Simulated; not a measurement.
# Cd2Ba4, PBEsol: a self-consistent calculation at fixed positions

Program: an electronic-structure code (development build), plane waves with its own PAW datasets. The cell is strained, with displaced atoms. It was generated, and needn't be a real material.

## Input

Lengths are in Å, energies in eV and positions fractional. Keys for the starting density, mixing and convergence are left out.

```yaml
crystal:
  lattice:
    - [0.113245, 8.463139, 0.04854]
    - [4.378602, 0.056622, -0.013415]
    - [2.241477, 2.100919, -7.899148]
  atoms:
    - { symbol: Cd, position: [0.996785, 0.005224, 0.027241] }
    - { symbol: Cd, position: [0.470523, 0.017033, 0.945384] }
    - { symbol: Ba, position: [0.191873, 0.40357, 0.276796] }
    - { symbol: Ba, position: [0.654966, 0.356683, 0.293888] }
    - { symbol: Ba, position: [0.345376, 0.615862, 0.773524] }
    - { symbol: Ba, position: [0.820579, 0.555562, 0.753191] }
kpoints:
  mp_grid: { grid: [3, 4, 3], shift: [0.0, 0.5, 0.0] }
magnetization:
  spin_polarized: false
scf:
  occupations: { method: fermi_dirac }
  lower_state_search: "off"
hamiltonian:
  pseudopotentials: { kind: paw }
  xc: pbesol
basis:
  ecutwfc: 420
```

## Result

- Free energy: -39818.8596 eV per cell, -6636.4766 eV per atom (its zero depends on the PAW datasets)
- Energy extrapolated to zero smearing: -39818.7548 eV per cell
- Valence electrons: 80
- k-points at the start of the run: 18
- Spin: not polarised

Electrons near each atom are the smooth valence density's integral over a sphere (radii in Å: Cd 1.40, Ba 1.40). The spheres may overlap, only waves up to 11 Å⁻¹ are summed, and the values aren't ionic charges.

| Atom | Electrons |
|---|---|
| Cd 1 | 18.67 |
| Cd 2 | 18.81 |
| Ba 3 | 7.33 |
| Ba 4 | 7.31 |
| Ba 5 | 7.42 |
| Ba 6 | 7.33 |

Long-wave Fourier components of the smooth valence density, as its integral over the cell times exp(-iG·r), in electrons:

| h k l | d, Å | Re | Im |
|---|---|---|---|
| 1 0 0 | 8.196 | -2.56 | -3.37 |
| 0 0 1 | 7.904 | 34.0 | 3.50 |
| 1 0 1 | 6.561 | 0.83 | -12.9 |
| 1 0 -1 | 5.093 | 1.36 | 4.57 |
| 0 1 1 | 4.226 | 19.9 | 1.27 |
| 0 1 0 | 4.212 | 15.3 | -4.10 |
| 2 0 0 | 4.098 | 19.7 | 7.09 |
| 2 0 1 | 4.075 | 11.8 | 11.5 |
| 1 0 2 | 3.966 | 6.49 | -18.3 |
| 0 0 2 | 3.952 | 7.96 | 10.7 |
| 1 1 1 | 3.901 | 5.75 | -8.99 |
| 1 -1 0 | 3.814 | -0.75 | -3.57 |
| 1 1 0 | 3.682 | 2.05 | -1.20 |
| 1 -1 -1 | 3.626 | -0.52 | 5.93 |

This state isn't known to be the ground state.
